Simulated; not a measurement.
# Hg6Sc2, PBE: a self-consistent calculation at fixed positions

Program: an electronic-structure code (development build), plane waves with its own PAW datasets. The cell is strained, with displaced atoms. It was generated, and needn't be a real material.

## Input

Lengths are in Å, energies in eV and positions fractional. Keys for the starting density, mixing and convergence are left out.

```yaml
crystal:
  lattice:
    - [6.487693, 0.227154, -0.153033]
    - [-3.047126, 5.483165, 0.138289]
    - [-0.114421, 0.053331, 4.945981]
  atoms:
    - { symbol: Hg, position: [0.834331, 0.648547, 0.267599] }
    - { symbol: Hg, position: [0.203629, 0.828346, 0.716573] }
    - { symbol: Hg, position: [0.260438, 0.160512, 0.233754] }
    - { symbol: Hg, position: [0.183134, 0.310928, 0.726845] }
    - { symbol: Hg, position: [0.799642, 0.150831, 0.294658] }
    - { symbol: Hg, position: [0.682499, 0.816607, 0.770089] }
    - { symbol: Sc, position: [0.314475, 0.673636, 0.300497] }
    - { symbol: Sc, position: [0.656937, 0.331236, 0.763261] }
kpoints:
  mp_grid: { grid: [3, 3, 4], shift: [0.0, 0.5, 0.5] }
magnetization:
  spin_polarized: false
scf:
  occupations: { method: fermi_dirac }
  lower_state_search: "off"
hamiltonian:
  pseudopotentials: { kind: paw }
  xc: pbe
basis:
  ecutwfc: 420
```

## Result

- Free energy: -87153.3254 eV per cell, -10894.1657 eV per atom (its zero depends on the PAW datasets)
- Energy extrapolated to zero smearing: -87153.2272 eV per cell
- Valence electrons: 142
- k-points at the start of the run: 18
- Spin: not polarised

Electrons near each atom are the smooth valence density's integral over a sphere (radii in Å: Hg 1.40, Sc 1.40). The spheres may overlap, only waves up to 11 Å⁻¹ are summed, and the values aren't ionic charges.

| Atom | Electrons |
|---|---|
| Hg 1 | 18.64 |
| Hg 2 | 18.69 |
| Hg 3 | 18.66 |
| Hg 4 | 18.69 |
| Hg 5 | 18.63 |
| Hg 6 | 18.62 |
| Sc 7 | 9.48 |
| Sc 8 | 9.37 |

Long-wave Fourier components of the smooth valence density, as its integral over the cell times exp(-iG·r), in electrons:

| h k l | d, Å | Re | Im |
|---|---|---|---|
| 1 0 0 | 5.779 | 9.27 | -3.26 |
| 0 1 0 | 5.585 | 9.11 | 0.38 |
| 1 -1 0 | 5.434 | 11.8 | -0.04 |
| 0 0 1 | 4.941 | -10.5 | 0.57 |
| 1 0 -1 | 3.813 | -16.7 | 10.6 |
| 1 -1 -1 | 3.754 | 15.9 | -4.56 |
| 0 1 1 | 3.746 | -11.6 | -1.37 |
| 1 0 1 | 3.701 | 8.35 | -5.45 |
| 0 1 -1 | 3.657 | 12.0 | -0.49 |
| 1 -1 1 | 3.565 | -3.62 | -1.41 |
| 1 1 0 | 3.331 | -12.8 | -6.01 |
| 2 -1 0 | 3.235 | -6.77 | -7.71 |
| 1 -2 0 | 3.133 | -12.9 | 13.9 |
| 2 0 0 | 2.890 | -60.4 | -6.72 |

This state isn't known to be the ground state.
